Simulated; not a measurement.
# Cs2Sb2O4, PBE0: a self-consistent calculation at fixed positions

Program: an electronic-structure code (development build), plane waves with its own PAW datasets. The cell is strained, with displaced atoms. It was generated, and needn't be a real material.

## Input

Lengths are in Å, energies in eV and positions fractional. Keys for the starting density, mixing and convergence are left out.

```yaml
crystal:
  lattice:
    - [3.996061, 4.633338, 0.011124]
    - [4.047939, -4.67635, -0.024801]
    - [2.933518, -0.033046, -4.585765]
  atoms:
    - { symbol: Cs, position: [0.644858, 0.35062, 0.753381] }
    - { symbol: Cs, position: [0.348348, 0.64665, 0.246487] }
    - { symbol: Sb, position: [0.081237, 0.916556, 0.752942] }
    - { symbol: Sb, position: [0.922499, 0.081169, 0.247189] }
    - { symbol: O, position: [0.785635, 0.87326, 0.701252] }
    - { symbol: O, position: [0.118779, 0.211477, 0.797671] }
    - { symbol: O, position: [0.213772, 0.130371, 0.291665] }
    - { symbol: O, position: [0.873082, 0.784868, 0.201142] }
kpoints:
  mp_grid: { grid: [2, 2, 2], shift: [0, 0, 0] }
magnetization:
  spin_polarized: false
scf:
  occupations: { method: fermi_dirac }
hamiltonian:
  pseudopotentials: { kind: paw }
  xc: pbe0
basis:
  ecutwfc: 420
```

## Result

The hybrid ran on the mesh above. Its free energy and density were then corrected to a 4×4×4 mesh, by adding the change that a PBE run showed between the two meshes.

- Free energy: -26595.7594 eV per cell, -3324.4699 eV per atom (its zero depends on the PAW datasets)
- Valence electrons: 72
- k-points at the start of the run: 8
- Spin: not polarised

Electrons near each atom are the smooth valence density's integral over a sphere (radii in Å: Cs 1.40, Sb 1.40, O 0.95). The spheres may overlap, only waves up to 11 Å⁻¹ are summed, and the values aren't ionic charges.

| Atom | Electrons |
|---|---|
| Cs 1 | 6.72 |
| Cs 2 | 6.72 |
| Sb 3 | 13.66 |
| Sb 4 | 13.75 |
| O 5 | 5.80 |
| O 6 | 5.81 |
| O 7 | 5.81 |
| O 8 | 5.80 |

Long-wave Fourier components of the smooth valence density, as the integral over the cell of the density times exp(-iG·r), in electrons:

| h k l | d, Å | Re | Im |
|---|---|---|---|
| 0 1 0 | 5.488 | 24.2 | 0.02 |
| 1 0 0 | 5.461 | 24.7 | -0.18 |
| 0 1 1 | 4.680 | -1.27 | 0.06 |
| 1 -1 0 | 4.654 | 27.3 | 0.00 |
| 1 0 1 | 4.628 | 1.27 | -0.32 |
| 0 0 1 | 4.581 | 0.84 | -0.07 |
| 1 1 1 | 3.914 | 0.38 | 0.20 |
| 1 1 0 | 3.384 | 16.3 | -0.01 |
| 1 -1 -1 | 3.277 | -12.9 | 0.26 |
| 1 -1 1 | 3.252 | 13.2 | -0.50 |
| 0 2 1 | 3.014 | -28.3 | -0.27 |
| 2 0 1 | 2.978 | 27.9 | 0.33 |
| 1 0 -1 | 2.940 | 0.02 | -0.05 |
| 0 1 -1 | 2.935 | 1.21 | -0.18 |

This state isn't known to be the ground state.
